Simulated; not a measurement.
# STi, RPBE +U with spin-orbit coupling: a self-consistent calculation at fixed positions

Program: an electronic-structure code (development build), plane waves with its own PAW datasets. The cell is a known structure type with other elements put in, at an estimated volume. It was generated, and needn't be a real material.

## Input

Lengths are in Å, energies in eV and positions fractional. Keys for the starting density, mixing and convergence are left out.

```yaml
crystal:
  lattice:
    - [0.0, 2.649306, 2.649306]
    - [2.649306, 0.0, 2.649306]
    - [2.649306, 2.649306, 0.0]
  atoms:
    - { symbol: S, position: [0.5, 0.5, 0.5] }
    - { symbol: Ti, position: [0.0, 0.0, 0.0], spin: 1, spin_axis: [0.70711, 0.70711, 0.0] }
kpoints:
  mp_grid: { grid: [6, 6, 6], shift: [0.0, 0.0, 0.0] }
magnetization:
  noncollinear: true
  spin_orbit: true
scf:
  occupations: { method: cold, width: 0.0111 }
hamiltonian:
  pseudopotentials: { kind: paw_fr }
  xc: rpbe
  hubbard:
    projectors: all-electron-ortho-atomic
    sites: [{ species: Ti, l: d, u_eff: 1.67 }]
basis:
  ecutwfc: 420
```

## Result

- Free energy: -3410.5506 eV per cell, -1705.2753 eV per atom (its zero depends on the PAW datasets)
- Energy extrapolated to zero smearing: -3410.5506 eV per cell
- Valence electrons: 18
- k-points at the start of the run: 46
- Spin: spinor wavefunctions
- Total spin moment of the cell: about (1.4, 1.4, 0.0) μB

Electrons near each atom are the smooth valence density's integral over a sphere (radii in Å: S 1.32, Ti 1.40). The spheres may overlap, only waves up to 11 Å⁻¹ are summed, and the values aren't ionic charges. The spin moments are the program's own, under a smooth weight round each atom that overlaps its neighbours', so an atom can show some of a neighbour's spin and they needn't add up to the total.

| Atom | Electrons | Spin moment (x, y, z), μB |
|---|---|---|
| S 1 | 5.49 | 0.04, 0.04, 0.00 |
| Ti 2 | 10.69 | 1.03, 1.03, 0.00 |

Eigenvalues of the Hubbard occupation matrices (spin and orbital together):

- Ti 2 3d: 0.04 0.04 0.05 0.10 0.14 0.14 0.16 0.17 0.93 0.97

Long-wave Fourier components of the smooth valence density, as the integral over the cell of the density times exp(-iG·r), in electrons:

| h k l | d, Å | Re | Im |
|---|---|---|---|
| 0 0 1 | 3.059 | 4.65 | 0.00 |
| 0 1 0 | 3.059 | 4.68 | 0.00 |
| 1 0 0 | 3.059 | 4.68 | 0.00 |
| 1 1 1 | 3.059 | 4.65 | 0.00 |
| 0 1 1 | 2.649 | 8.65 | 0.00 |
| 1 0 1 | 2.649 | 8.65 | 0.00 |
| 1 1 0 | 2.649 | 8.76 | 0.00 |
| 1 2 1 | 1.873 | 5.07 | 0.00 |
| 2 1 1 | 1.873 | 5.07 | 0.00 |
| 0 1 -1 | 1.873 | 5.07 | 0.00 |
| 1 0 -1 | 1.873 | 5.07 | 0.00 |
| 1 1 2 | 1.873 | 4.93 | 0.00 |
| 1 -1 0 | 1.873 | 5.21 | 0.00 |
| 0 1 2 | 1.598 | 3.33 | 0.00 |

A later search on this cell and these settings reached a state 10 meV per atom lower, so the state above isn't the ground state.
